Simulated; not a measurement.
# O3Ta3N3, PBE: a self-consistent calculation at fixed positions

Program: an electronic-structure code (development build), plane waves with its own PAW datasets. The cell is a slab in vacuum. It was generated, and needn't be a real material.

## Input

Lengths are in Å, energies in eV and positions fractional. Keys for the starting density, mixing and convergence are left out.

```yaml
crystal:
  lattice:
    - [8.32731, 0.0, 0.0]
    - [-3.637866, 6.544942, 0.0]
    - [0.0, 0.0, 19.89682614]
  atoms:
    - { symbol: O, position: [0.935351, 0.967067, 0.45334395] }
    - { symbol: Ta, position: [0.800453, 0.897273, 0.53913788] }
    - { symbol: O, position: [0.176389, 0.579054, 0.50825187] }
    - { symbol: O, position: [0.408713, 0.21257, 0.57279619] }
    - { symbol: Ta, position: [0.312208, 0.658287, 0.42720381] }
    - { symbol: Ta, position: [0.55469, 0.27655, 0.4814016] }
    - { symbol: "N", position: [0.432607, 0.967308, 0.45648999] }
    - { symbol: "N", position: [0.431706, 0.478415, 0.45578148] }
    - { symbol: "N", position: [0.794231, 0.400277, 0.53736092] }
kpoints:
  mp_grid: { grid: [3, 3, 1], shift: [0.5, 0.5, 0.0] }
magnetization:
  spin_polarized: false
scf:
  occupations: { method: gaussian, width: 0.0368 }
  lower_state_search: "off"
hamiltonian:
  pseudopotentials: { kind: paw }
  xc: pbe
efield:
  axis: 3
  dipole_correction: true
  amplitude: -0.216
basis:
  ecutwfc: 420
```

## Result

- Free energy: -32635.2254 eV per cell, -3626.1362 eV per atom (its zero depends on the PAW datasets)
- Energy extrapolated to zero smearing: -32635.2175 eV per cell
- Valence electrons: 72
- k-points at the start of the run: 5
- Spin: not polarised

Electrons near each atom are the smooth valence density's integral over a sphere (radii in Å: O 0.95, Ta 1.40, N 1.02). The spheres may overlap, only waves up to 11 Å⁻¹ are summed, and the values aren't ionic charges.

| Atom | Electrons |
|---|---|
| O 1 | 5.41 |
| Ta 2 | 10.67 |
| O 3 | 5.48 |
| O 4 | 5.34 |
| Ta 5 | 11.25 |
| Ta 6 | 11.06 |
| N 7 | 4.66 |
| N 8 | 4.56 |
| N 9 | 4.38 |

Long-wave Fourier components of the smooth valence density, as the integral over the cell of the density times exp(-iG·r), in electrons:

| h k l | d, Å | Re | Im |
|---|---|---|---|
| 0 0 1 | 19.897 | -67.9 | -4.11 |
| 0 0 2 | 9.948 | 56.7 | 7.27 |
| 1 0 0 | 7.279 | -15.7 | -1.60 |
| 1 0 1 | 6.835 | 8.42 | 3.73 |
| 1 0 -1 | 6.835 | 20.4 | -2.31 |
| 1 -1 0 | 6.769 | -0.12 | 0.60 |
| 0 0 3 | 6.632 | -41.0 | -8.88 |
| 0 1 0 | 6.545 | -0.97 | 0.51 |
| 1 -1 1 | 6.408 | 4.70 | 2.60 |
| 1 -1 -1 | 6.408 | -4.44 | -3.05 |
| 0 1 1 | 6.217 | 5.51 | 2.22 |
| 0 1 -1 | 6.217 | -3.67 | -2.46 |
| 1 0 2 | 5.874 | -0.40 | -3.99 |
| 1 0 -2 | 5.874 | -21.9 | 7.21 |

This state isn't known to be the ground state.
